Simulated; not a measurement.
# F5Mn2Cs, a composed functional +U: a self-consistent calculation at fixed positions

Program: an electronic-structure code (development build), plane waves with its own PAW datasets. The cell is a known structure type with other elements put in, at an estimated volume, with no exact symmetry. It was generated, and needn't be a real material.

## Input

Lengths are in Å, energies in eV and positions fractional. Keys for the starting density, mixing and convergence are left out.

```yaml
crystal:
  lattice:
    - [4.189303, 2.47348, 0.0]
    - [4.228163, -2.47348, 0.0]
    - [0.112665, -0.036296, -6.454414]
  atoms:
    - { symbol: F, position: [0.323, 0.315, 0.2] }
    - { symbol: F, position: [0.584, 0.916, 0.475] }
    - { symbol: Mn, position: [0.695, 0.605, 0.587] }
    - { symbol: F, position: [0.661, 0.673, 0.825] }
    - { symbol: F, position: [0.034, 0.366, 0.533] }
    - { symbol: Mn, position: [0.36, 0.26, 0.437] }
    - { symbol: F, position: [0.47, 0.48, 0.53] }
    - { symbol: Cs, position: [0.0, 0.0, 0.0] }
kpoints:
  mp_grid: { grid: [4, 4, 3], shift: [0.0, 0.5, 0.0] }
magnetization:
  spin_polarized: false
scf:
  occupations: { method: methfessel_paxton, width: 0.0932 }
  lower_state_search: "off"
hamiltonian:
  pseudopotentials: { kind: paw }
  xc: { exchange: b88, correlation: lda }
  hubbard:
    projectors: all-electron-ortho-atomic
    sites: [{ species: Mn, l: d, u_eff: 6.95 }]
basis:
  ecutwfc: 420
```

## Result

- Free energy: -17690.7561 eV per cell, -2211.3445 eV per atom (its zero depends on the PAW datasets)
- Energy extrapolated to zero smearing: -17690.7562 eV per cell
- Valence electrons: 74
- k-points at the start of the run: 24
- Spin: not polarised

Electrons near each atom are the smooth valence density's integral over a sphere (radii in Å: F 0.96, Mn 1.40, Cs 1.40). The spheres may overlap, only waves up to 11 Å⁻¹ are summed, and the values aren't ionic charges.

| Atom | Electrons |
|---|---|
| F 1 | 7.00 |
| F 2 | 7.43 |
| Mn 3 | 20.88 |
| F 4 | 6.97 |
| F 5 | 7.37 |
| Mn 6 | 20.95 |
| F 7 | 7.31 |
| Cs 8 | 6.72 |

Eigenvalues of the Hubbard occupation matrices (for one spin):

- Mn 3 3d: 0.17 0.18 0.47 0.98 0.98
- Mn 6 3d: 0.17 0.19 0.46 0.98 0.98

Long-wave Fourier components of the smooth valence density, as its integral over the cell times exp(-iG·r), in electrons:

| h k l | d, Å | Re | Im |
|---|---|---|---|
| 0 0 1 | 6.454 | -31.7 | 2.99 |
| 0 1 0 | 4.279 | -15.7 | -7.16 |
| 1 0 0 | 4.250 | -18.4 | 2.38 |
| 1 1 0 | 4.208 | -20.1 | -5.60 |
| 0 1 1 | 3.589 | -1.46 | 0.01 |
| 1 0 1 | 3.556 | -0.83 | 0.35 |
| 1 1 1 | 3.553 | 35.0 | 6.09 |
| 0 1 -1 | 3.544 | 31.3 | 14.6 |
| 1 0 -1 | 3.543 | 34.4 | -2.35 |
| 1 1 -1 | 3.497 | -1.04 | -0.67 |
| 0 0 2 | 3.227 | 24.0 | -3.29 |
| 0 1 2 | 2.594 | 0.63 | 5.57 |
| 1 1 2 | 2.583 | -11.6 | -5.57 |
| 1 0 2 | 2.575 | 0.87 | -3.08 |

This state isn't known to be the ground state.
